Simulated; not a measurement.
# NaScF2, Hartree-Fock: a self-consistent calculation at fixed positions

Program: an electronic-structure code (development build), plane waves with its own PAW datasets. The cell is a known structure type with other elements put in, at an estimated volume. It was generated, and needn't be a real material.

## Input

Lengths are in Å, energies in eV and positions fractional. Keys for the starting density, mixing and convergence are left out.

```yaml
crystal:
  lattice:
    - [3.314854, 0.0, 0.0]
    - [-1.657427, 2.870751, 0.0]
    - [0.0, -1.913831, 5.678315]
  atoms:
    - { symbol: Na, position: [0.5, 0.0, 0.5] }
    - { symbol: Sc, position: [0.0, 0.0, 0.0] }
    - { symbol: F, position: [0.262, 0.524, 0.786] }
    - { symbol: F, position: [0.738, 0.476, 0.214] }
kpoints:
  mp_grid: { grid: [4, 4, 2], shift: [0, 0, 0] }
magnetization:
  spin_polarized: false
scf:
  occupations: { method: fermi_dirac }
hamiltonian:
  pseudopotentials: { kind: paw }
  xc: hf
basis:
  ecutwfc: 420
```

## Result

The hybrid ran on the mesh above. Its free energy and density were then corrected to a 6×7×3 mesh, by adding the change that a PBE run showed between the two meshes.

- Free energy: -5192.1826 eV per cell, -1298.0456 eV per atom (its zero depends on the PAW datasets)
- Valence electrons: 34
- k-points at the start of the run: 14
- Spin: not polarised

Electrons near each atom are the smooth valence density's integral over a sphere (radii in Å: Na 1.40, Sc 1.40, F 0.96). The spheres may overlap, only waves up to 11 Å⁻¹ are summed, and the values aren't ionic charges.

| Atom | Electrons |
|---|---|
| Na 1 | 8.32 |
| Sc 2 | 9.64 |
| F 3 | 6.87 |
| F 4 | 6.87 |

Long-wave Fourier components of the smooth valence density, as its integral over the cell times exp(-iG·r), in electrons:

| h k l | d, Å | Re | Im |
|---|---|---|---|
| 0 0 1 | 5.678 | 4.06 | 0.00 |
| 0 0 2 | 2.839 | 2.96 | 0.00 |
| 1 0 0 | 2.831 | -1.34 | 0.00 |
| 1 -1 0 | 2.831 | -1.34 | 0.00 |
| 0 1 -1 | 2.831 | -1.34 | 0.00 |
| 0 1 0 | 2.720 | 1.98 | 0.00 |
| 1 0 -1 | 2.720 | 1.75 | 0.00 |
| 1 -1 1 | 2.720 | 1.75 | 0.00 |
| 0 1 -2 | 2.380 | 20.1 | 0.00 |
| 1 0 1 | 2.380 | 20.4 | 0.00 |
| 1 -1 -1 | 2.380 | 20.4 | 0.00 |
| 0 1 1 | 2.195 | -3.97 | 0.00 |
| 1 0 -2 | 2.195 | -4.26 | 0.00 |
| 1 -1 2 | 2.195 | -4.26 | 0.00 |

This state isn't known to be the ground state.
